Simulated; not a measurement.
# B2Co3Hf, r2SCAN +U: a self-consistent calculation at fixed positions

Program: an electronic-structure code (development build), plane waves with its own PAW datasets. The cell is a slab in vacuum. It was generated, and needn't be a real material.

## Input

Lengths are in Å, energies in eV and positions fractional. Keys for the starting density, mixing and convergence are left out.

```yaml
crystal:
  lattice:
    - [4.873862, 0.0, 0.0]
    - [-0.000765, -3.050495, 0.0]
    - [0.0, 0.0, 14.048626]
  atoms:
    - { symbol: B, position: [0.416249, 0.933791, 0.046914], spin: 0.0 }
    - { symbol: B, position: [0.917348, 0.956149, 0.139091], spin: 0.0 }
    - { symbol: Co, position: [0.630775, 0.429878, 0.106281], spin: 3.0 }
    - { symbol: Co, position: [0.953642, 0.52304, 0.261042], spin: 3.0 }
    - { symbol: Co, position: [0.171402, 0.507805, 0.075347], spin: 3.0 }
    - { symbol: Hf, position: [0.416227, 0.050745, 0.2294], spin: 0.0 }
kpoints:
  mp_grid: { grid: [4, 6, 1], shift: [0.0, 0.5, 0.0] }
magnetization:
  spin_polarized: true
scf:
  occupations: { method: fermi_dirac }
hamiltonian:
  pseudopotentials: { kind: paw }
  xc: r2scan
  hubbard:
    projectors: all-electron-ortho-atomic
    sites: [{ species: Co, l: d, u_eff: 3.41 }]
basis:
  ecutwfc: 500
```

## Result

- Free energy: -31431.4964 eV per cell, -5238.5827 eV per atom (its zero depends on the PAW datasets)
- Energy extrapolated to zero smearing: -31431.4592 eV per cell
- Valence electrons: 83
- k-points at the start of the run: 12
- Spin: collinear
- Total spin moment of the cell: about 1.6 μB

Electrons near each atom are the smooth valence density's integral over a sphere (radii in Å: B 1.15, Co 1.39, Hf 1.40). The spheres may overlap, only waves up to 11 Å⁻¹ are summed, and the values aren't ionic charges. The spin moments are the program's own, from other spheres that don't overlap.

| Atom | Electrons | Spin moment, μB |
|---|---|---|
| B 1 | 3.00 | -0.09 |
| B 2 | 2.84 | 0.03 |
| Co 3 | 17.47 | 1.49 |
| Co 4 | 16.41 | -1.80 |
| Co 5 | 17.19 | 1.52 |
| Hf 6 | 24.06 | 0.10 |

Long-wave Fourier components of the smooth valence density, as its integral over the cell times exp(-iG·r), in electrons:

| h k l | d, Å | Re | Im |
|---|---|---|---|
| 0 0 1 | 14.049 | 34.7 | -62.9 |
| 0 0 2 | 7.024 | -24.1 | -36.4 |
| 1 0 0 | 4.874 | -7.59 | -8.94 |
| 0 0 3 | 4.683 | -9.82 | 3.60 |
| 1 0 1 | 4.605 | -10.9 | 1.26 |
| 1 0 -1 | 4.605 | -0.52 | -11.5 |
| 1 0 2 | 4.004 | 0.67 | 9.74 |
| 1 0 -2 | 4.004 | 6.29 | -9.73 |
| 0 0 4 | 3.512 | 12.2 | -13.9 |
| 1 0 3 | 3.377 | 13.5 | -2.77 |
| 1 0 -3 | 3.377 | 9.58 | -2.63 |
| 0 1 0 | 3.050 | -17.5 | -7.44 |
| 0 1 1 | 2.981 | -21.1 | 3.84 |
| 0 1 -1 | 2.981 | -8.94 | -11.3 |

This state isn't known to be the ground state.
